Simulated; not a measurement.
# Cu6As2S8, r2SCAN: a self-consistent calculation at fixed positions

Program: an electronic-structure code (development build), plane waves with its own PAW datasets. The cell is a slab in vacuum. It was generated, and needn't be a real material.

## Input

Lengths are in Å, energies in eV and positions fractional. Keys for the starting density, mixing and convergence are left out.

```yaml
crystal:
  lattice:
    - [8.57875, 0.0, 0.0]
    - [3.91625, -8.10696, 0.0]
    - [0.0, 0.0, 11.407438]
  atoms:
    - { symbol: Cu, position: [0.974983, 0.858006, 0.175082] }
    - { symbol: Cu, position: [0.772388, 0.43671, 0.070021] }
    - { symbol: Cu, position: [0.179584, 0.122184, 0.155702] }
    - { symbol: Cu, position: [0.563595, 0.179142, 0.106955] }
    - { symbol: Cu, position: [0.98635, 0.493812, 0.322387] }
    - { symbol: Cu, position: [0.394209, 0.543058, 0.268271] }
    - { symbol: As, position: [0.586966, 0.817875, 0.233275] }
    - { symbol: As, position: [0.166129, 0.489525, 0.014439] }
    - { symbol: S, position: [0.794854, 0.987846, 0.019621] }
    - { symbol: S, position: [0.030864, 0.390286, 0.137863] }
    - { symbol: S, position: [0.842203, 0.753286, 0.30697] }
    - { symbol: S, position: [0.646462, 0.336541, 0.198321] }
    - { symbol: S, position: [0.034836, 0.034606, 0.286641] }
    - { symbol: S, position: [0.431246, 0.069324, 0.227216] }
    - { symbol: S, position: [0.216034, 0.65476, 0.111867] }
    - { symbol: S, position: [0.600786, 0.70686, 0.064443] }
kpoints:
  mp_grid: { grid: [3, 3, 1], shift: [0.5, 0.0, 0.0] }
magnetization:
  spin_polarized: false
scf:
  occupations: { method: methfessel_paxton, width: 0.089 }
  lower_state_search: "off"
hamiltonian:
  pseudopotentials: { kind: paw }
  xc: r2scan
basis:
  ecutwfc: 500
```

## Result

- Free energy: -56757.9578 eV per cell, -3547.3724 eV per atom (its zero depends on the PAW datasets)
- Energy extrapolated to zero smearing: -56757.9541 eV per cell
- Valence electrons: 192
- k-points at the start of the run: 5
- Spin: not polarised

Electrons near each atom are the smooth valence density's integral over a sphere (radii in Å: Cu 1.40, As 1.40, S 1.32). The spheres may overlap, only waves up to 11 Å⁻¹ are summed, and the values aren't ionic charges.

| Atom | Electrons |
|---|---|
| Cu 1 | 18.77 |
| Cu 2 | 18.67 |
| Cu 3 | 18.71 |
| Cu 4 | 18.76 |
| Cu 5 | 18.47 |
| Cu 6 | 18.27 |
| As 7 | 14.53 |
| As 8 | 14.22 |
| S 9 | 5.19 |
| S 10 | 5.58 |
| S 11 | 5.53 |
| S 12 | 5.39 |
| S 13 | 5.15 |
| S 14 | 5.61 |
| S 15 | 5.60 |
| S 16 | 5.36 |

Long-wave Fourier components of the smooth valence density, as its integral over the cell times exp(-iG·r), in electrons:

| h k l | d, Å | Re | Im |
|---|---|---|---|
| 0 0 1 | 11.407 | 74.0 | -135 |
| 0 1 0 | 8.107 | -23.6 | -1.88 |
| 1 0 0 | 7.725 | 14.0 | 4.68 |
| 1 1 0 | 7.437 | -14.6 | 10.4 |
| 0 1 1 | 6.608 | 2.89 | -8.33 |
| 0 1 -1 | 6.608 | -7.12 | -24.4 |
| 1 0 1 | 6.396 | -1.16 | -0.75 |
| 1 0 -1 | 6.396 | -0.93 | 13.2 |
| 1 1 1 | 6.230 | 3.98 | 15.8 |
| 1 1 -1 | 6.230 | -0.15 | 0.11 |
| 0 0 2 | 5.704 | -37.8 | -61.1 |
| 1 -1 0 | 4.669 | -1.85 | -4.69 |
| 0 1 2 | 4.665 | -31.6 | -42.5 |
| 0 1 -2 | 4.665 | 7.53 | 2.64 |

This state isn't known to be the ground state.
